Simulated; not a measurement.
# Y2Ni2O6, r2SCAN: a self-consistent calculation at fixed positions

Program: an electronic-structure code (development build), plane waves with its own PAW datasets. The cell is a known structure type with other elements put in, at an estimated volume. It was generated, and needn't be a real material.

## Input

Lengths are in Å, energies in eV and positions fractional. Keys for the starting density, mixing and convergence are left out.

```yaml
crystal:
  lattice:
    - [3.82504761, 0.0, 0.0]
    - [0.0, 3.82504761, 0.0]
    - [0.0, 0.0, 7.65009521]
  atoms:
    - { symbol: "Y", position: [0.5, 0.5, 0.25] }
    - { symbol: "Y", position: [0.5, 0.5, 0.75] }
    - { symbol: Ni, position: [0.0, 0.0, 0.0] }
    - { symbol: Ni, position: [0.0, 0.0, 0.5] }
    - { symbol: O, position: [0.0, 0.5, 0.0] }
    - { symbol: O, position: [0.0, 0.5, 0.5] }
    - { symbol: O, position: [0.5, 0.0, 0.0] }
    - { symbol: O, position: [0.5, 0.0, 0.5] }
    - { symbol: O, position: [0.0, 0.0, 0.25] }
    - { symbol: O, position: [0.0, 0.0, 0.75] }
kpoints:
  mp_grid: { grid: [5, 5, 3], shift: [0.0, 0.0, 0.0] }
magnetization:
  spin_polarized: true
scf:
  occupations: { method: fermi_dirac, width: 0.0469 }
hamiltonian:
  pseudopotentials: { kind: paw }
  xc: r2scan
basis:
  ecutwfc: 500
```

## Result

- Free energy: -22828.6358 eV per cell, -2282.8636 eV per atom (its zero depends on the PAW datasets)
- Energy extrapolated to zero smearing: -22828.6315 eV per cell
- Valence electrons: 94
- k-points at the start of the run: 12
- Spin: collinear
- Total spin moment of the cell: about 2.0 μB

Electrons near each atom are the smooth valence density's integral over a sphere (radii in Å: Y 1.40, Ni 1.38, O 0.95). The spheres may overlap, only waves up to 11 Å⁻¹ are summed, and the values aren't ionic charges. The spin moments are the program's own, from other spheres that don't overlap.

| Atom | Electrons | Spin moment, μB |
|---|---|---|
| Y 1 | 8.54 | 0.00 |
| Y 2 | 8.54 | 0.00 |
| Ni 3 | 18.66 | 1.01 |
| Ni 4 | 18.66 | 1.01 |
| O 5 | 5.71 | -0.02 |
| O 6 | 5.71 | -0.02 |
| O 7 | 5.71 | -0.02 |
| O 8 | 5.71 | -0.02 |
| O 9 | 5.71 | -0.01 |
| O 10 | 5.71 | -0.01 |

Long-wave Fourier components of the smooth valence density, as the integral over the cell of the density times exp(-iG·r), in electrons:

| h k l | d, Å | Re | Im |
|---|---|---|---|
| 0 1 0 | 3.825 | 26.7 | 0.00 |
| 1 0 0 | 3.825 | 26.7 | 0.00 |
| 0 0 2 | 3.825 | 26.7 | 0.00 |
| 1 1 0 | 2.705 | 26.1 | 0.00 |
| 1 -1 0 | 2.705 | 26.1 | 0.00 |
| 0 1 2 | 2.705 | 26.1 | 0.00 |
| 0 1 -2 | 2.705 | 26.1 | 0.00 |
| 1 0 2 | 2.705 | 26.1 | 0.00 |
| 1 0 -2 | 2.705 | 26.1 | 0.00 |
| 1 1 2 | 2.208 | -4.97 | 0.00 |
| 1 1 -2 | 2.208 | -4.97 | 0.00 |
| 1 -1 2 | 2.208 | -4.97 | 0.00 |
| 1 -1 -2 | 2.208 | -4.97 | 0.00 |
| 0 2 0 | 1.913 | 42.2 | 0.00 |

This state isn't known to be the ground state.
